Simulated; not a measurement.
# Pd2NdSi2, PBE: a self-consistent calculation at fixed positions

Program: an electronic-structure code (development build), plane waves with its own PAW datasets. The cell matches entry 1538950 of the Crystallography Open Database, at 0.987 times its volume per atom.

## Input

Lengths are in Å, energies in eV and positions fractional. Keys for the starting density, mixing and convergence are left out.

```yaml
crystal:
  lattice:
    - [-2.09231604, 2.09231604, 4.92388721]
    - [2.09231604, -2.09231604, 4.92388721]
    - [2.09231604, 2.09231604, -4.92388721]
  atoms:
    - { symbol: Pd, position: [0.75, 0.25, 0.5], spin: 1.0 }
    - { symbol: Pd, position: [0.25, 0.75, 0.5], spin: 1.0 }
    - { symbol: Nd, position: [0.0, 0.0, 0.0], spin: 3.0 }
    - { symbol: Si, position: [0.375, 0.375, 0.0] }
    - { symbol: Si, position: [0.625, 0.625, 0.0] }
kpoints:
  mp_grid: { grid: [5, 5, 6], shift: [0.0, 0.0, 0.5] }
magnetization:
  spin_polarized: true
scf:
  occupations: { method: fermi_dirac }
hamiltonian:
  pseudopotentials: { kind: paw }
  xc: pbe
basis:
  ecutwfc: 420
```

## Result

- Free energy: -22552.6936 eV per cell, -4510.5387 eV per atom (its zero depends on the PAW datasets)
- Energy extrapolated to zero smearing: -22552.6105 eV per cell
- Valence electrons: 58
- k-points at the start of the run: 45
- Spin: collinear
- Total spin moment of the cell: about 3.4 μB

Electrons near each atom are the smooth valence density's integral over a sphere (radii in Å: Pd 1.40, Nd 1.40, Si 1.40). The spheres may overlap, only waves up to 11 Å⁻¹ are summed, and the values aren't ionic charges. The spin moments are the program's own, from other spheres that don't overlap.

| Atom | Electrons | Spin moment, μB |
|---|---|---|
| Pd 1 | 17.61 | 0.01 |
| Pd 2 | 17.61 | 0.01 |
| Nd 3 | 11.55 | 3.21 |
| Si 4 | 3.71 | 0.00 |
| Si 5 | 3.71 | 0.00 |

Long-wave Fourier components of the smooth valence density, as its integral over the cell times exp(-iG·r), in electrons:

| h k l | d, Å | Re | Im |
|---|---|---|---|
| 1 1 -1 | 4.924 | -20.1 | 0.00 |
| 0 1 0 | 3.851 | 5.89 | 0.00 |
| 0 1 -1 | 3.851 | 5.89 | 0.00 |
| 1 0 0 | 3.851 | 5.89 | 0.00 |
| 1 0 -1 | 3.851 | 5.89 | 0.00 |
| 0 0 1 | 2.959 | -14.6 | 0.00 |
| 1 -1 0 | 2.959 | -14.6 | 0.00 |
| 1 2 -2 | 2.583 | 6.16 | 0.00 |
| 1 2 -1 | 2.583 | 6.16 | 0.00 |
| 2 1 -2 | 2.583 | 6.16 | 0.00 |
| 2 1 -1 | 2.583 | 6.16 | 0.00 |
| 0 2 -1 | 2.536 | 25.1 | 0.00 |
| 1 1 0 | 2.536 | 25.1 | 0.00 |
| 1 1 -2 | 2.536 | 25.1 | 0.00 |

This state isn't known to be the ground state. An open f shell has many self-consistent states, and a run often ends in a higher one.
